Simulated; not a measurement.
# Pb4Pd2, PBEsol: a self-consistent calculation at fixed positions

Program: an electronic-structure code (development build), plane waves with its own PAW datasets. The cell is a known structure type with other elements put in, at an estimated volume. It was generated, and needn't be a real material.

## Input

Lengths are in Å, energies in eV and positions fractional. Keys for the starting density, mixing and convergence are left out.

```yaml
crystal:
  lattice:
    - [0.0, 0.0, 5.58470649]
    - [3.61647991, -3.61647991, 2.79235324]
    - [3.61647991, 3.61647991, -2.79235324]
  atoms:
    - { symbol: Pb, position: [0.658, 0.5, 0.816] }
    - { symbol: Pb, position: [0.158, 0.184, 0.5] }
    - { symbol: Pb, position: [0.342, 0.5, 0.184] }
    - { symbol: Pb, position: [0.842, 0.816, 0.5] }
    - { symbol: Pd, position: [0.25, 0.0, 0.0] }
    - { symbol: Pd, position: [0.75, 0.0, 0.0] }
kpoints:
  mp_grid: { grid: [4, 4, 4], shift: [0.0, 0.5, 0.5] }
magnetization:
  spin_polarized: false
scf:
  occupations: { method: gaussian, width: 0.077 }
  lower_state_search: "off"
hamiltonian:
  pseudopotentials: { kind: paw }
  xc: pbesol
basis:
  ecutwfc: 420
```

## Result

- Free energy: -60834.0019 eV per cell, -10139.0003 eV per atom (its zero depends on the PAW datasets)
- Energy extrapolated to zero smearing: -60833.9965 eV per cell
- Valence electrons: 92
- k-points at the start of the run: 11
- Spin: not polarised

Electrons near each atom are the smooth valence density's integral over a sphere (radii in Å: Pb 1.40, Pd 1.40). The spheres may overlap, only waves up to 11 Å⁻¹ are summed, and the values aren't ionic charges.

| Atom | Electrons |
|---|---|
| Pb 1 | 11.98 |
| Pb 2 | 11.98 |
| Pb 3 | 11.98 |
| Pb 4 | 11.98 |
| Pd 5 | 17.20 |
| Pd 6 | 17.20 |

Long-wave Fourier components of the smooth valence density, as its integral over the cell times exp(-iG·r), in electrons:

| h k l | d, Å | Re | Im |
|---|---|---|---|
| 0 0 1 | 5.114 | 17.7 | 0.00 |
| 0 1 0 | 5.114 | 17.7 | 0.00 |
| 0 1 1 | 3.616 | 12.3 | 0.00 |
| 0 1 -1 | 3.616 | 12.3 | 0.00 |
| 1 0 1 | 2.799 | -21.2 | 0.00 |
| 1 1 1 | 2.799 | 21.2 | 0.00 |
| 1 2 0 | 2.799 | -21.2 | 0.00 |
| 1 0 -2 | 2.799 | 21.2 | 0.00 |
| 1 1 -2 | 2.799 | -21.2 | 0.00 |
| 1 2 -1 | 2.799 | 21.2 | 0.00 |
| 1 -1 0 | 2.799 | 21.2 | 0.00 |
| 1 -1 -1 | 2.799 | -21.2 | 0.00 |
| 2 1 -1 | 2.792 | 5.66 | 0.00 |
| 0 0 2 | 2.557 | 24.1 | 0.00 |

This state isn't known to be the ground state.
